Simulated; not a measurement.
# Sn4Mn4Pd8, PBE: a self-consistent calculation at fixed positions

Program: an electronic-structure code (development build), plane waves with its own PAW datasets. The cell is strained, with displaced atoms. It was generated, and needn't be a real material.

## Input

Lengths are in Å, energies in eV and positions fractional. Keys for the starting density, mixing and convergence are left out.

```yaml
crystal:
  lattice:
    - [-3.045681, 6.61362, 3.172155]
    - [3.165107, -3.180615, 6.211344]
    - [3.065396, 3.269515, 0.094305]
  atoms:
    - { symbol: Sn, position: [0.247542, 0.403501, 0.901388] }
    - { symbol: Sn, position: [0.240935, 0.843867, 0.3743] }
    - { symbol: Sn, position: [0.746761, 0.124307, 0.649396] }
    - { symbol: Sn, position: [0.746004, 0.596535, 0.083653] }
    - { symbol: Mn, position: [0.999123, 0.994341, 0.007642] }
    - { symbol: Mn, position: [0.013431, 0.510618, 0.492718] }
    - { symbol: Mn, position: [0.47938, 0.769991, 0.747416] }
    - { symbol: Mn, position: [0.509158, 0.276136, 0.261409] }
    - { symbol: Pd, position: [0.119205, 0.205394, 0.471927] }
    - { symbol: Pd, position: [0.11843, 0.70917, 0.958719] }
    - { symbol: Pd, position: [0.614958, 0.93602, 0.177624] }
    - { symbol: Pd, position: [0.636512, 0.424001, 0.668597] }
    - { symbol: Pd, position: [0.39699, 0.574591, 0.292604] }
    - { symbol: Pd, position: [0.349721, 0.061166, 0.846539] }
    - { symbol: Pd, position: [0.874297, 0.343963, 0.050148] }
    - { symbol: Pd, position: [0.861813, 0.799195, 0.565368] }
kpoints:
  mp_grid: { grid: [3, 3, 4], shift: [0.5, 0.5, 0.0] }
magnetization:
  spin_polarized: false
scf:
  occupations: { method: fermi_dirac }
  lower_state_search: "off"
hamiltonian:
  pseudopotentials: { kind: paw }
  xc: pbe
basis:
  ecutwfc: 420
```

## Result

- Free energy: -95472.1471 eV per cell, -5967.0092 eV per atom (its zero depends on the PAW datasets)
- Energy extrapolated to zero smearing: -95471.6079 eV per cell
- Valence electrons: 260
- k-points at the start of the run: 19
- Spin: not polarised

Electrons near each atom are the smooth valence density's integral over a sphere (radii in Å: Sn 1.40, Mn 1.40, Pd 1.40). The spheres may overlap, only waves up to 11 Å⁻¹ are summed, and the values aren't ionic charges.

| Atom | Electrons |
|---|---|
| Sn 1 | 12.40 |
| Sn 2 | 12.54 |
| Sn 3 | 12.41 |
| Sn 4 | 12.70 |
| Mn 5 | 14.33 |
| Mn 6 | 14.52 |
| Mn 7 | 14.43 |
| Mn 8 | 14.41 |
| Pd 9 | 17.35 |
| Pd 10 | 17.65 |
| Pd 11 | 17.41 |
| Pd 12 | 17.54 |
| Pd 13 | 17.60 |
| Pd 14 | 17.37 |
| Pd 15 | 17.62 |
| Pd 16 | 17.42 |

Long-wave Fourier components of the smooth valence density, as its integral over the cell times exp(-iG·r), in electrons:

| h k l | d, Å | Re | Im |
|---|---|---|---|
| 0 1 0 | 7.521 | -7.97 | 5.40 |
| 1 0 0 | 7.292 | 0.92 | -0.09 |
| 1 -1 0 | 5.822 | -7.00 | -4.90 |
| 1 1 0 | 4.796 | 4.57 | -4.03 |
| 1 0 1 | 4.368 | -2.72 | 2.80 |
| 0 0 1 | 4.184 | 6.73 | 0.69 |
| 1 -1 1 | 3.855 | -2.05 | -6.05 |
| 0 1 1 | 3.763 | 6.12 | 9.94 |
| 0 2 0 | 3.760 | -0.43 | 12.3 |
| 1 1 1 | 3.704 | 11.7 | -7.70 |
| 2 0 0 | 3.646 | 6.90 | -3.45 |
| 1 -2 0 | 3.638 | 10.1 | 9.58 |
| 2 -1 0 | 3.559 | 5.50 | -4.06 |
| 0 1 -1 | 3.558 | 6.48 | -4.32 |

This state isn't known to be the ground state.
